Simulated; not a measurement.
# O6Sr2GdSi, PBE: a self-consistent calculation at fixed positions

Program: an electronic-structure code (development build), plane waves with its own PAW datasets. The cell is a known structure type with other elements put in, at an estimated volume. It was generated, and needn't be a real material.

## Input

Lengths are in Å, energies in eV and positions fractional. Keys for the starting density, mixing and convergence are left out.

```yaml
crystal:
  lattice:
    - [0.0, 4.105866, 4.105866]
    - [4.105866, 0.0, 4.105866]
    - [4.105866, 4.105866, 0.0]
  atoms:
    - { symbol: O, position: [0.75, 0.25, 0.25] }
    - { symbol: O, position: [0.25, 0.75, 0.25] }
    - { symbol: O, position: [0.25, 0.75, 0.75] }
    - { symbol: O, position: [0.75, 0.25, 0.75] }
    - { symbol: O, position: [0.25, 0.25, 0.75] }
    - { symbol: O, position: [0.75, 0.75, 0.25] }
    - { symbol: Sr, position: [0.25, 0.25, 0.25] }
    - { symbol: Sr, position: [0.75, 0.75, 0.75] }
    - { symbol: Gd, position: [0.5, 0.5, 0.5] }
    - { symbol: Si, position: [0.0, 0.0, 0.0] }
kpoints:
  mp_grid: { grid: [4, 4, 4], shift: [0.0, 0.0, 0.0] }
magnetization:
  spin_polarized: false
scf:
  occupations: { method: gaussian, width: 0.2168 }
  lower_state_search: "off"
hamiltonian:
  pseudopotentials: { kind: paw }
  xc: pbe
basis:
  ecutwfc: 420
```

## Result

- Free energy: -20464.1371 eV per cell, -2046.4137 eV per atom (its zero depends on the PAW datasets)
- Energy extrapolated to zero smearing: -20463.8290 eV per cell
- Valence electrons: 78
- k-points at the start of the run: 8
- Spin: not polarised

Electrons near each atom are the smooth valence density's integral over a sphere (radii in Å: O 0.95, Sr 1.40, Gd 1.40, Si 1.40). The spheres may overlap, only waves up to 11 Å⁻¹ are summed, and the values aren't ionic charges.

| Atom | Electrons |
|---|---|
| O 1 | 5.66 |
| O 2 | 5.66 |
| O 3 | 5.66 |
| O 4 | 5.66 |
| O 5 | 5.66 |
| O 6 | 5.66 |
| Sr 7 | 7.96 |
| Sr 8 | 7.96 |
| Gd 9 | 16.80 |
| Si 10 | 3.54 |

Long-wave Fourier components of the smooth valence density, as its integral over the cell times exp(-iG·r), in electrons:

| h k l | d, Å | Re | Im |
|---|---|---|---|
| 0 0 1 | 4.741 | -11.9 | 0.00 |
| 0 1 0 | 4.741 | -11.9 | 0.00 |
| 1 0 0 | 4.741 | -11.9 | 0.00 |
| 1 1 1 | 4.741 | -11.9 | 0.00 |
| 0 1 1 | 4.106 | 12.8 | 0.00 |
| 1 0 1 | 4.106 | 12.8 | 0.00 |
| 1 1 0 | 4.106 | 12.8 | 0.00 |
| 0 1 -1 | 2.903 | 11.0 | 0.00 |
| 1 0 -1 | 2.903 | 11.0 | 0.00 |
| 1 1 2 | 2.903 | 11.0 | 0.00 |
| 1 2 1 | 2.903 | 11.0 | 0.00 |
| 1 -1 0 | 2.903 | 11.0 | 0.00 |
| 2 1 1 | 2.903 | 11.0 | 0.00 |
| 0 1 2 | 2.476 | -8.27 | 0.00 |

This state isn't known to be the ground state.
